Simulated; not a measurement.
# CeSn3, r2SCAN: a self-consistent calculation at fixed positions

Program: an electronic-structure code (development build), plane waves with its own PAW datasets. The cell is strained, with displaced atoms. It was generated, and needn't be a real material.

## Input

Lengths are in Å, energies in eV and positions fractional. Keys for the starting density, mixing and convergence are left out.

```yaml
crystal:
  lattice:
    - [4.615803, 0.023387, 0.066542]
    - [0.023387, 4.726601, -0.048073]
    - [0.066542, -0.048073, 4.813801]
  atoms:
    - { symbol: Ce, position: [0.001207, 0.000226, 0.996346] }
    - { symbol: Sn, position: [0.005848, 0.48617, 0.488215] }
    - { symbol: Sn, position: [0.511946, 0.003608, 0.504634] }
    - { symbol: Sn, position: [0.495145, 0.505595, 0.98064] }
kpoints:
  mp_grid: { grid: [4, 4, 4], shift: [0.5, 0.5, 0.0] }
magnetization:
  spin_polarized: false
scf:
  occupations: { method: fermi_dirac, width: 0.0374 }
  lower_state_search: "off"
hamiltonian:
  pseudopotentials: { kind: paw }
  xc: r2scan
basis:
  ecutwfc: 500
```

## Result

- Free energy: -24707.5600 eV per cell, -6176.8900 eV per atom (its zero depends on the PAW datasets)
- Energy extrapolated to zero smearing: -24707.5397 eV per cell
- Valence electrons: 54
- k-points at the start of the run: 32
- Spin: not polarised

Electrons near each atom are the smooth valence density's integral over a sphere (radii in Å: Ce 1.40, Sn 1.40). The spheres may overlap, only waves up to 11 Å⁻¹ are summed, and the values aren't ionic charges.

| Atom | Electrons |
|---|---|
| Ce 1 | 9.34 |
| Sn 2 | 12.24 |
| Sn 3 | 12.25 |
| Sn 4 | 12.25 |

Long-wave Fourier components of the smooth valence density, as its integral over the cell times exp(-iG·r), in electrons:

| h k l | d, Å | Re | Im |
|---|---|---|---|
| 0 0 1 | 4.812 | -3.10 | 1.02 |
| 0 1 0 | 4.726 | -3.04 | -0.82 |
| 1 0 0 | 4.614 | -3.11 | 0.03 |
| 0 1 -1 | 3.406 | -3.47 | 1.33 |
| 1 0 1 | 3.379 | -3.52 | -2.54 |
| 0 1 1 | 3.338 | -3.70 | 1.23 |
| 1 1 0 | 3.319 | -3.57 | 0.33 |
| 1 -1 0 | 3.284 | -3.60 | 2.09 |
| 1 0 -1 | 3.284 | -3.58 | 1.21 |
| 1 -1 1 | 2.757 | 26.3 | 0.48 |
| 1 1 1 | 2.740 | 26.1 | 0.90 |
| 1 1 -1 | 2.724 | 26.0 | -1.75 |
| 1 -1 -1 | 2.670 | 25.3 | -2.11 |
| 0 0 2 | 2.406 | 22.1 | 2.30 |

This state isn't known to be the ground state.
